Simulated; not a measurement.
# YPd2Si2, PBE: a self-consistent calculation at fixed positions

Program: an electronic-structure code (development build), plane waves with its own PAW datasets. The cell matches entry 1539347 of the Crystallography Open Database, at 0.973 times its volume per atom.

## Input

Lengths are in Å, energies in eV and positions fractional. Keys for the starting density, mixing and convergence are left out.

```yaml
crystal:
  lattice:
    - [-2.04385152, 2.04385152, 4.87650585]
    - [2.04385152, -2.04385152, 4.87650585]
    - [2.04385152, 2.04385152, -4.87650585]
  atoms:
    - { symbol: "Y", position: [0.0, 0.0, 0.0] }
    - { symbol: Pd, position: [0.75, 0.25, 0.5] }
    - { symbol: Pd, position: [0.25, 0.75, 0.5] }
    - { symbol: Si, position: [0.375, 0.375, 0.0] }
    - { symbol: Si, position: [0.625, 0.625, 0.0] }
kpoints:
  mp_grid: { grid: [5, 5, 6], shift: [0.0, 0.0, 0.0] }
magnetization:
  spin_polarized: true
scf:
  occupations: { method: fermi_dirac }
hamiltonian:
  pseudopotentials: { kind: paw }
  xc: pbe
basis:
  ecutwfc: 420
```

## Result

- Free energy: -19070.5176 eV per cell, -3814.1035 eV per atom (its zero depends on the PAW datasets)
- Energy extrapolated to zero smearing: -19070.4780 eV per cell
- Valence electrons: 55
- k-points at the start of the run: 48
- Spin: collinear, with every site's spin moment under 0.01 μB

Electrons near each atom are the smooth valence density's integral over a sphere (radii in Å: Y 1.40, Pd 1.40, Si 1.40). The spheres may overlap, only waves up to 11 Å⁻¹ are summed, and the values aren't ionic charges.

| Atom | Electrons |
|---|---|
| Y 1 | 8.87 |
| Pd 2 | 17.74 |
| Pd 3 | 17.74 |
| Si 4 | 3.88 |
| Si 5 | 3.88 |

Long-wave Fourier components of the smooth valence density, as its integral over the cell times exp(-iG·r), in electrons:

| h k l | d, Å | Re | Im |
|---|---|---|---|
| 1 1 -1 | 4.877 | -22.2 | 0.00 |
| 0 1 0 | 3.770 | 4.03 | 0.00 |
| 0 1 -1 | 3.770 | 4.03 | 0.00 |
| 1 0 0 | 3.770 | 4.03 | 0.00 |
| 1 0 -1 | 3.770 | 4.03 | 0.00 |
| 0 0 1 | 2.890 | -15.7 | 0.00 |
| 1 -1 0 | 2.890 | -15.7 | 0.00 |
| 1 2 -2 | 2.544 | 5.04 | 0.00 |
| 1 2 -1 | 2.544 | 5.04 | 0.00 |
| 2 1 -2 | 2.544 | 5.04 | 0.00 |
| 2 1 -1 | 2.544 | 5.04 | 0.00 |
| 0 2 -1 | 2.486 | 23.6 | 0.00 |
| 1 1 0 | 2.486 | 23.6 | 0.00 |
| 1 1 -2 | 2.486 | 23.6 | 0.00 |

This state isn't known to be the ground state.
